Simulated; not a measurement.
# Dy2Sb2O8, r2SCAN: a self-consistent calculation at fixed positions

Program: an electronic-structure code (development build), plane waves with its own PAW datasets. The cell is a known structure type with other elements put in, at an estimated volume. It was generated, and needn't be a real material.

## Input

Lengths are in Å, energies in eV and positions fractional. Keys for the starting density, mixing and convergence are left out.

```yaml
crystal:
  lattice:
    - [-3.583409, 3.583409, 3.133589]
    - [3.583409, -3.583409, 3.133589]
    - [3.583409, 3.583409, -3.133589]
  atoms:
    - { symbol: Dy, position: [0.875, 0.125, 0.75] }
    - { symbol: Dy, position: [0.125, 0.875, 0.25] }
    - { symbol: Sb, position: [0.625, 0.375, 0.25] }
    - { symbol: Sb, position: [0.375, 0.625, 0.75] }
    - { symbol: O, position: [0.2922, 0.2162, 0.076] }
    - { symbol: O, position: [0.2162, 0.6402, 0.924] }
    - { symbol: O, position: [0.6402, 0.2162, 0.424] }
    - { symbol: O, position: [0.2162, 0.2922, 0.576] }
    - { symbol: O, position: [0.7078, 0.7838, 0.924] }
    - { symbol: O, position: [0.7838, 0.7078, 0.424] }
    - { symbol: O, position: [0.3598, 0.7838, 0.576] }
    - { symbol: O, position: [0.7838, 0.3598, 0.076] }
kpoints:
  mp_grid: { grid: [4, 4, 4], shift: [0.5, 0.5, 0.5] }
magnetization:
  spin_polarized: false
scf:
  occupations: { method: fermi_dirac }
  lower_state_search: standard
hamiltonian:
  pseudopotentials: { kind: paw }
  xc: r2scan
basis:
  ecutwfc: 500
```

## Result

- Free energy: -38763.5892 eV per cell, -3230.2991 eV per atom (its zero depends on the PAW datasets)
- Energy extrapolated to zero smearing: -38763.3226 eV per cell
- Valence electrons: 118
- k-points at the start of the run: 32 (the crystal's symmetry wasn't imposed)
- Spin: not polarised

Electrons near each atom are the smooth valence density's integral over a sphere (radii in Å: Dy 1.40, Sb 1.40, O 0.95). The spheres may overlap, only waves up to 11 Å⁻¹ are summed, and the values aren't ionic charges.

| Atom | Electrons |
|---|---|
| Dy 1 | 17.63 |
| Dy 2 | 17.63 |
| Sb 3 | 17.91 |
| Sb 4 | 17.91 |
| O 5 | 6.10 |
| O 6 | 6.10 |
| O 7 | 6.10 |
| O 8 | 6.10 |
| O 9 | 6.10 |
| O 10 | 6.10 |
| O 11 | 6.10 |
| O 12 | 6.10 |

Long-wave Fourier components of the smooth valence density, as its integral over the cell times exp(-iG·r), in electrons:

| h k l | d, Å | Re | Im |
|---|---|---|---|
| 0 1 0 | 4.718 | 1.08 | -0.01 |
| 0 1 -1 | 4.718 | -1.08 | -0.01 |
| 1 0 0 | 4.718 | 1.08 | -0.01 |
| 1 0 -1 | 4.718 | 1.08 | 0.01 |
| 1 -1 1 | 3.583 | -56.1 | 0.02 |
| 1 -1 -1 | 3.583 | 56.1 | 0.02 |
| 0 1 1 | 2.854 | -5.05 | -0.02 |
| 0 1 -2 | 2.854 | 5.05 | -0.02 |
| 1 0 1 | 2.854 | 5.05 | 0.02 |
| 1 0 -2 | 2.854 | 5.05 | -0.02 |
| 1 -2 0 | 2.854 | 5.05 | 0.00 |
| 1 -2 1 | 2.854 | 5.05 | 0.00 |
| 2 -1 0 | 2.854 | 5.05 | 0.00 |
| 2 -1 -1 | 2.854 | -5.05 | 0.00 |

This state isn't known to be the ground state.
